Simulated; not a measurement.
# Bi5InCs2Te, PBE: a self-consistent calculation at fixed positions

Program: an electronic-structure code (development build), plane waves with its own PAW datasets. The cell is a crystal's, with a point defect. It was generated, and needn't be a real material.

## Input

Lengths are in Å, energies in eV and positions fractional. Keys for the starting density, mixing and convergence are left out.

```yaml
crystal:
  lattice:
    - [-0.04696, 5.319776, 5.358009]
    - [5.365135, -0.04947, 5.360518]
    - [5.356924, 5.314074, -0.041259]
  atoms:
    - { symbol: Bi, position: [0.778659, 0.252756, 0.209711] }
    - { symbol: Bi, position: [0.241525, 0.722457, 0.252674] }
    - { symbol: Bi, position: [0.216149, 0.771108, 0.763734] }
    - { symbol: Bi, position: [0.728593, 0.236468, 0.767291] }
    - { symbol: Bi, position: [0.270248, 0.261917, 0.7218] }
    - { symbol: In, position: [0.760098, 0.746341, 0.253124] }
    - { symbol: Cs, position: [0.256894, 0.246249, 0.261994] }
    - { symbol: Cs, position: [0.75472, 0.75427, 0.735813] }
    - { symbol: Te, position: [0.979168, 0.027313, 0.017977] }
kpoints:
  mp_grid: { grid: [3, 3, 3], shift: [0.5, 0.0, 0.5] }
magnetization:
  spin_polarized: false
scf:
  occupations: { method: fermi_dirac }
  lower_state_search: "off"
hamiltonian:
  pseudopotentials: { kind: paw }
  xc: pbe
basis:
  ecutwfc: 420
```

## Result

- Free energy: -85895.1536 eV per cell, -9543.9060 eV per atom (its zero depends on the PAW datasets)
- Energy extrapolated to zero smearing: -85895.0543 eV per cell
- Valence electrons: 122
- k-points at the start of the run: 14
- Spin: not polarised

Electrons near each atom are the smooth valence density's integral over a sphere (radii in Å: Bi 1.40, In 1.40, Cs 1.40, Te 1.40). The spheres may overlap, only waves up to 11 Å⁻¹ are summed, and the values aren't ionic charges.

| Atom | Electrons |
|---|---|
| Bi 1 | 13.22 |
| Bi 2 | 12.88 |
| Bi 3 | 12.83 |
| Bi 4 | 12.87 |
| Bi 5 | 12.80 |
| In 6 | 11.40 |
| Cs 7 | 6.74 |
| Cs 8 | 6.73 |
| Te 9 | 14.81 |

Long-wave Fourier components of the smooth valence density, as its integral over the cell times exp(-iG·r), in electrons:

| h k l | d, Å | Re | Im |
|---|---|---|---|
| 0 1 0 | 6.222 | 13.0 | -4.04 |
| 1 0 0 | 6.218 | 16.5 | 0.37 |
| 0 0 1 | 6.209 | 15.5 | 0.01 |
| 1 1 1 | 6.146 | 16.7 | -3.39 |
| 0 1 1 | 5.384 | 23.3 | -1.07 |
| 1 1 0 | 5.380 | 25.5 | 6.70 |
| 1 0 1 | 5.341 | 23.3 | 1.93 |
| 1 0 -1 | 3.820 | 2.24 | 9.94 |
| 1 -1 0 | 3.812 | -0.36 | 0.67 |
| 0 1 -1 | 3.806 | 1.32 | -5.47 |
| 1 2 1 | 3.792 | -0.28 | 4.03 |
| 2 1 1 | 3.775 | 1.51 | -2.36 |
| 1 1 2 | 3.772 | -0.53 | -6.32 |
| 1 -1 -1 | 3.257 | -1.84 | 3.68 |

This state isn't known to be the ground state.
